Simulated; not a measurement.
# La2Se4V2O2, PBE: a self-consistent calculation at fixed positions

Program: an electronic-structure code (development build), plane waves with its own PAW datasets. The cell is strained, with displaced atoms. It was generated, and needn't be a real material.

## Input

Lengths are in Å, energies in eV and positions fractional. Keys for the starting density, mixing and convergence are left out.

```yaml
crystal:
  lattice:
    - [0.003213, 3.884668, 0.019031]
    - [5.875323, -1.937492, -0.026509]
    - [0.052813, -0.041294, -8.463234]
  atoms:
    - { symbol: La, position: [0.231126, 0.454137, 0.806572] }
    - { symbol: La, position: [0.777149, 0.543269, 0.197718] }
    - { symbol: Se, position: [0.96037, 0.908512, 0.801275] }
    - { symbol: Se, position: [0.042392, 0.086326, 0.19553] }
    - { symbol: Se, position: [0.643006, 0.271755, 0.529329] }
    - { symbol: Se, position: [0.374878, 0.729734, 0.463513] }
    - { symbol: V, position: [0.511386, 0.999097, 0.998615] }
    - { symbol: V, position: [0.990353, 0.997682, 0.503841] }
    - { symbol: O, position: [0.663535, 0.315088, 0.943528] }
    - { symbol: O, position: [0.347114, 0.664108, 0.063685] }
kpoints:
  mp_grid: { grid: [5, 3, 2], shift: [0.5, 0.5, 0.5] }
magnetization:
  spin_polarized: false
scf:
  occupations: { method: fermi_dirac }
  lower_state_search: "off"
hamiltonian:
  pseudopotentials: { kind: paw }
  xc: pbe
basis:
  ecutwfc: 420
```

## Result

- Free energy: -41349.1765 eV per cell, -4134.9177 eV per atom (its zero depends on the PAW datasets)
- Energy extrapolated to zero smearing: -41348.9449 eV per cell
- Valence electrons: 124
- k-points at the start of the run: 15
- Spin: not polarised

Electrons near each atom are the smooth valence density's integral over a sphere (radii in Å: La 1.40, Se 1.40, V 1.40, O 0.95). The spheres may overlap, only waves up to 11 Å⁻¹ are summed, and the values aren't ionic charges.

| Atom | Electrons |
|---|---|
| La 1 | 8.20 |
| La 2 | 8.24 |
| Se 3 | 15.15 |
| Se 4 | 15.13 |
| Se 5 | 15.13 |
| Se 6 | 15.14 |
| V 7 | 12.40 |
| V 8 | 12.16 |
| O 9 | 5.71 |
| O 10 | 5.70 |

Long-wave Fourier components of the smooth valence density, as its integral over the cell times exp(-iG·r), in electrons:

| h k l | d, Å | Re | Im |
|---|---|---|---|
| 0 0 1 | 8.463 | -2.71 | -0.52 |
| 0 1 0 | 5.877 | 22.5 | 0.19 |
| 0 1 1 | 4.848 | 1.04 | 0.23 |
| 0 1 -1 | 4.806 | 2.76 | -1.16 |
| 0 0 2 | 4.231 | 21.4 | 0.23 |
| 1 0 0 | 3.690 | 3.52 | 2.12 |
| 1 -1 0 | 3.686 | 3.97 | 1.87 |
| 0 1 2 | 3.449 | -6.05 | -1.56 |
| 0 1 -2 | 3.419 | 13.0 | -0.65 |
| 1 -1 -1 | 3.395 | -3.91 | -0.34 |
| 1 0 -1 | 3.391 | 3.55 | -1.67 |
| 1 0 1 | 3.375 | -2.89 | -0.11 |
| 1 -1 1 | 3.365 | 4.72 | 0.24 |
| 0 2 0 | 2.938 | 6.45 | 0.25 |

This state isn't known to be the ground state.
